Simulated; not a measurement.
# S2Al2Sr, PBE: a self-consistent calculation at fixed positions

Program: an electronic-structure code (development build), plane waves with its own PAW datasets. The cell is a known structure type with other elements put in, then strained and with its atoms displaced. It was generated, and needn't be a real material.

## Input

Lengths are in Å, energies in eV and positions fractional. Keys for the starting density, mixing and convergence are left out.

```yaml
crystal:
  lattice:
    - [2.435694, 4.264276, 0.00512]
    - [-2.718519, 4.427565, 0.007795]
    - [-0.00279, 0.007779, 5.236003]
  atoms:
    - { symbol: S, position: [0.344065, 0.32398, 0.103805] }
    - { symbol: S, position: [0.652735, 0.662775, 0.899131] }
    - { symbol: Al, position: [0.32682, 0.341867, 0.459828] }
    - { symbol: Al, position: [0.671384, 0.65212, 0.541274] }
    - { symbol: Sr, position: [0.009592, 0.992648, 0.000731] }
kpoints:
  mp_grid: { grid: [4, 4, 4], shift: [0.5, 0.5, 0.5] }
magnetization:
  spin_polarized: false
scf:
  occupations: { method: fermi_dirac }
  lower_state_search: "off"
hamiltonian:
  pseudopotentials: { kind: paw }
  xc: pbe
basis:
  ecutwfc: 420
```

## Result

- Free energy: -6423.9061 eV per cell, -1284.7812 eV per atom (its zero depends on the PAW datasets)
- Energy extrapolated to zero smearing: -6423.8803 eV per cell
- Valence electrons: 28
- k-points at the start of the run: 32
- Spin: not polarised

Electrons near each atom are the smooth valence density's integral over a sphere (radii in Å: S 1.32, Al 1.40, Sr 1.40). The spheres may overlap, only waves up to 11 Å⁻¹ are summed, and the values aren't ionic charges.

| Atom | Electrons |
|---|---|
| S 1 | 5.62 |
| S 2 | 5.62 |
| Al 3 | 2.60 |
| Al 4 | 2.58 |
| Sr 5 | 8.05 |

Long-wave Fourier components of the smooth valence density, as its integral over the cell times exp(-iG·r), in electrons:

| h k l | d, Å | Re | Im |
|---|---|---|---|
| 0 0 1 | 5.236 | 11.5 | -0.09 |
| 0 1 0 | 4.557 | 0.82 | 0.11 |
| 1 1 0 | 4.339 | 1.44 | -0.32 |
| 1 0 0 | 4.307 | 0.45 | -0.45 |
| 0 1 1 | 3.441 | -0.20 | 0.03 |
| 0 1 -1 | 3.433 | 7.64 | 0.35 |
| 1 1 1 | 3.346 | 7.48 | -0.02 |
| 1 1 -1 | 3.336 | -0.24 | -0.39 |
| 1 0 1 | 3.327 | -0.60 | -0.34 |
| 1 0 -1 | 3.325 | 6.53 | -0.27 |
| 0 0 2 | 2.618 | 5.16 | -0.05 |
| 1 2 0 | 2.594 | 8.25 | 0.52 |
| 1 -1 0 | 2.573 | 8.03 | -0.52 |
| 2 1 0 | 2.455 | 7.13 | -0.03 |

This state isn't known to be the ground state.
